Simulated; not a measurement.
# Ge2Gd2Ti2, r2SCAN: a self-consistent calculation at fixed positions

Program: an electronic-structure code (development build), plane waves with its own PAW datasets. The cell matches entry 1532304 of the Crystallography Open Database, at 0.971 times its volume per atom.

## Input

Lengths are in Å, energies in eV and positions fractional. Keys for the starting density, mixing and convergence are left out.

```yaml
crystal:
  lattice:
    - [-2.01993526, 2.01993526, 7.64901955]
    - [2.01993526, -2.01993526, 7.64901955]
    - [2.01993526, 2.01993526, -7.64901955]
  atoms:
    - { symbol: Ge, position: [0.122, 0.122, 0.0] }
    - { symbol: Ge, position: [0.878, 0.878, 0.0] }
    - { symbol: Gd, position: [0.327, 0.327, 0.0] }
    - { symbol: Gd, position: [0.673, 0.673, 0.0] }
    - { symbol: Ti, position: [0.5, 0.0, 0.5] }
    - { symbol: Ti, position: [0.0, 0.5, 0.5] }
kpoints:
  mp_grid: { grid: [5, 5, 6], shift: [0.0, 0.0, 0.0] }
magnetization:
  spin_polarized: true
scf:
  occupations: { method: fermi_dirac }
hamiltonian:
  pseudopotentials: { kind: paw }
  xc: r2scan
basis:
  ecutwfc: 500
```

## Result

- Free energy: -32311.8450 eV per cell, -5385.3075 eV per atom (its zero depends on the PAW datasets)
- Energy extrapolated to zero smearing: -32311.8088 eV per cell
- Valence electrons: 88
- k-points at the start of the run: 48
- Spin: collinear
- Total spin moment of the cell: about 18.0 μB

Electrons near each atom are the smooth valence density's integral over a sphere (radii in Å: Ge 1.40, Gd 1.40, Ti 1.40). The spheres may overlap, only waves up to 11 Å⁻¹ are summed, and the values aren't ionic charges. The spin moments are the program's own, from other spheres that don't overlap.

| Atom | Electrons | Spin moment, μB |
|---|---|---|
| Ge 1 | 13.26 | -0.12 |
| Ge 2 | 13.26 | -0.12 |
| Gd 3 | 15.74 | 7.29 |
| Gd 4 | 15.74 | 7.29 |
| Ti 5 | 10.87 | 0.98 |
| Ti 6 | 10.87 | 0.98 |

Long-wave Fourier components of the smooth valence density, as its integral over the cell times exp(-iG·r), in electrons:

| h k l | d, Å | Re | Im |
|---|---|---|---|
| 1 1 -1 | 7.649 | 4.52 | 0.00 |
| 0 1 0 | 3.906 | 4.23 | 0.00 |
| 0 1 -1 | 3.906 | 4.23 | 0.00 |
| 1 0 0 | 3.906 | 4.23 | 0.00 |
| 1 0 -1 | 3.906 | 4.23 | 0.00 |
| 2 2 -2 | 3.825 | -13.7 | 0.00 |
| 2 1 -2 | 3.167 | 8.08 | 0.00 |
| 1 2 -2 | 3.167 | 8.08 | 0.00 |
| 1 2 -1 | 3.167 | 8.08 | 0.00 |
| 2 1 -1 | 3.167 | 8.08 | 0.00 |
| 0 0 1 | 2.857 | 24.9 | 0.00 |
| 1 -1 0 | 2.857 | 24.9 | 0.00 |
| 0 2 -1 | 2.676 | -23.0 | 0.00 |
| 1 1 0 | 2.676 | -23.0 | 0.00 |

This state isn't known to be the ground state.
